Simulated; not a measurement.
# Al4Ga4Pt4, r2SCAN: a self-consistent calculation at fixed positions

Program: an electronic-structure code (development build), plane waves with its own PAW datasets. The cell is a known structure type with other elements put in, at an estimated volume. It was generated, and needn't be a real material.

## Input

Lengths are in Å, energies in eV and positions fractional. Keys for the starting density, mixing and convergence are left out.

```yaml
crystal:
  lattice:
    - [6.721514, 0.0, 0.0]
    - [0.0, 4.143873, 0.0]
    - [0.0, 0.0, 7.106055]
  atoms:
    - { symbol: Al, position: [0.0088, 0.25, 0.6911] }
    - { symbol: Al, position: [0.4912, 0.75, 0.1911] }
    - { symbol: Al, position: [0.5088, 0.25, 0.8089] }
    - { symbol: Al, position: [0.9912, 0.75, 0.3089] }
    - { symbol: Ga, position: [0.1704, 0.25, 0.0788] }
    - { symbol: Ga, position: [0.3296, 0.75, 0.5788] }
    - { symbol: Ga, position: [0.6704, 0.25, 0.4212] }
    - { symbol: Ga, position: [0.8296, 0.75, 0.9212] }
    - { symbol: Pt, position: [0.2983, 0.25, 0.4014] }
    - { symbol: Pt, position: [0.2017, 0.75, 0.9014] }
    - { symbol: Pt, position: [0.7983, 0.25, 0.0986] }
    - { symbol: Pt, position: [0.7017, 0.75, 0.5986] }
kpoints:
  mp_grid: { grid: [3, 4, 3], shift: [0.0, 0.0, 0.5] }
magnetization:
  spin_polarized: false
scf:
  occupations: { method: fermi_dirac, width: 0.0595 }
  lower_state_search: "off"
hamiltonian:
  pseudopotentials: { kind: paw }
  xc: r2scan
basis:
  ecutwfc: 500
```

## Result

- Free energy: -67474.6271 eV per cell, -5622.8856 eV per atom (its zero depends on the PAW datasets)
- Energy extrapolated to zero smearing: -67474.6043 eV per cell
- Valence electrons: 136
- k-points at the start of the run: 12
- Spin: not polarised

Electrons near each atom are the smooth valence density's integral over a sphere (radii in Å: Al 1.40, Ga 1.40, Pt 1.40). The spheres may overlap, only waves up to 11 Å⁻¹ are summed, and the values aren't ionic charges.

| Atom | Electrons |
|---|---|
| Al 1 | 1.80 |
| Al 2 | 1.80 |
| Al 3 | 1.80 |
| Al 4 | 1.80 |
| Ga 5 | 12.54 |
| Ga 6 | 12.54 |
| Ga 7 | 12.54 |
| Ga 8 | 12.54 |
| Pt 9 | 17.28 |
| Pt 10 | 17.28 |
| Pt 11 | 17.28 |
| Pt 12 | 17.28 |

Long-wave Fourier components of the smooth valence density, as its integral over the cell times exp(-iG·r), in electrons:

| h k l | d, Å | Re | Im |
|---|---|---|---|
| 1 0 1 | 4.883 | 30.8 | 0.00 |
| 1 0 -1 | 4.883 | 30.8 | 0.00 |
| 0 1 1 | 3.580 | -45.0 | 0.00 |
| 0 1 -1 | 3.580 | 45.0 | 0.00 |
| 0 0 2 | 3.553 | 35.5 | 0.00 |
| 2 0 0 | 3.361 | -57.5 | 0.00 |
| 1 1 1 | 3.159 | 6.67 | 0.00 |
| 1 1 -1 | 3.159 | 6.67 | 0.00 |
| 1 -1 1 | 3.159 | -6.67 | 0.00 |
| 1 -1 -1 | 3.159 | -6.67 | 0.00 |
| 1 0 2 | 3.141 | 13.6 | 0.00 |
| 1 0 -2 | 3.141 | -13.6 | 0.00 |
| 2 0 1 | 3.038 | 0.26 | 0.00 |
| 2 0 -1 | 3.038 | -0.26 | 0.00 |

This state isn't known to be the ground state.
